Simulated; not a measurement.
# BiO2Rb, a composed functional: a self-consistent calculation at fixed positions

Program: an electronic-structure code (development build), plane waves with its own PAW datasets. The cell is a known structure type with other elements put in, then strained and with its atoms displaced. It was generated, and needn't be a real material.

## Input

Lengths are in Å, energies in eV and positions fractional. Keys for the starting density, mixing and convergence are left out.

```yaml
crystal:
  lattice:
    - [3.604531, -0.056312, 0.056888]
    - [-1.851033, 3.127558, -0.096676]
    - [0.138834, -2.213517, 6.862206]
  atoms:
    - { symbol: Bi, position: [0.501159, 0.01256, 0.50349] }
    - { symbol: O, position: [0.247887, 0.445458, 0.666981] }
    - { symbol: O, position: [0.828202, 0.616115, 0.343907] }
    - { symbol: Rb, position: [0.015422, 0.032531, 0.007078] }
kpoints:
  mp_grid: { grid: [4, 4, 2], shift: [0, 0, 0] }
magnetization:
  spin_polarized: false
scf:
  occupations: { method: fermi_dirac }
hamiltonian:
  pseudopotentials: { kind: paw }
  xc:
    exchange: pbe
    correlation: pbe
    exx: { coeff: 0.42, omega: 0.331 }
basis:
  ecutwfc: 420
```

## Result

The hybrid ran on the mesh above. Its free energy and density were then corrected to a 6×6×3 mesh, by adding the change that a PBE run showed between the two meshes.

- Free energy: -16806.9865 eV per cell, -4201.7466 eV per atom (its zero depends on the PAW datasets)
- Valence electrons: 36
- k-points at the start of the run: 20
- Spin: not polarised

Electrons near each atom are the smooth valence density's integral over a sphere (radii in Å: Bi 1.40, O 0.95, Rb 1.40). The spheres may overlap, only waves up to 11 Å⁻¹ are summed, and the values aren't ionic charges.

| Atom | Electrons |
|---|---|
| Bi 1 | 12.70 |
| O 2 | 5.68 |
| O 3 | 5.69 |
| Rb 4 | 7.47 |

Long-wave Fourier components of the smooth valence density, as the integral over the cell of the density times exp(-iG·r), in electrons:

| h k l | d, Å | Re | Im |
|---|---|---|---|
| 0 0 1 | 6.809 | -11.6 | 0.17 |
| 0 0 2 | 3.405 | 9.09 | -0.50 |
| 1 -1 0 | 3.096 | -1.13 | -0.20 |
| 0 1 -1 | 3.081 | -3.59 | -0.24 |
| 1 -1 1 | 3.057 | 3.25 | 1.37 |
| 1 0 0 | 3.041 | -1.46 | -0.85 |
| 1 0 -1 | 2.939 | 3.25 | 1.64 |
| 0 1 0 | 2.928 | 3.94 | 0.07 |
| 0 1 -2 | 2.699 | 17.7 | -1.58 |
| 1 0 1 | 2.639 | 15.9 | -2.32 |
| 1 -1 -1 | 2.628 | 15.8 | 1.06 |
| 1 -1 2 | 2.558 | 2.58 | -0.78 |
| 1 0 -2 | 2.451 | 2.54 | -1.22 |
| 0 1 1 | 2.418 | 3.33 | -1.62 |

This state isn't known to be the ground state.
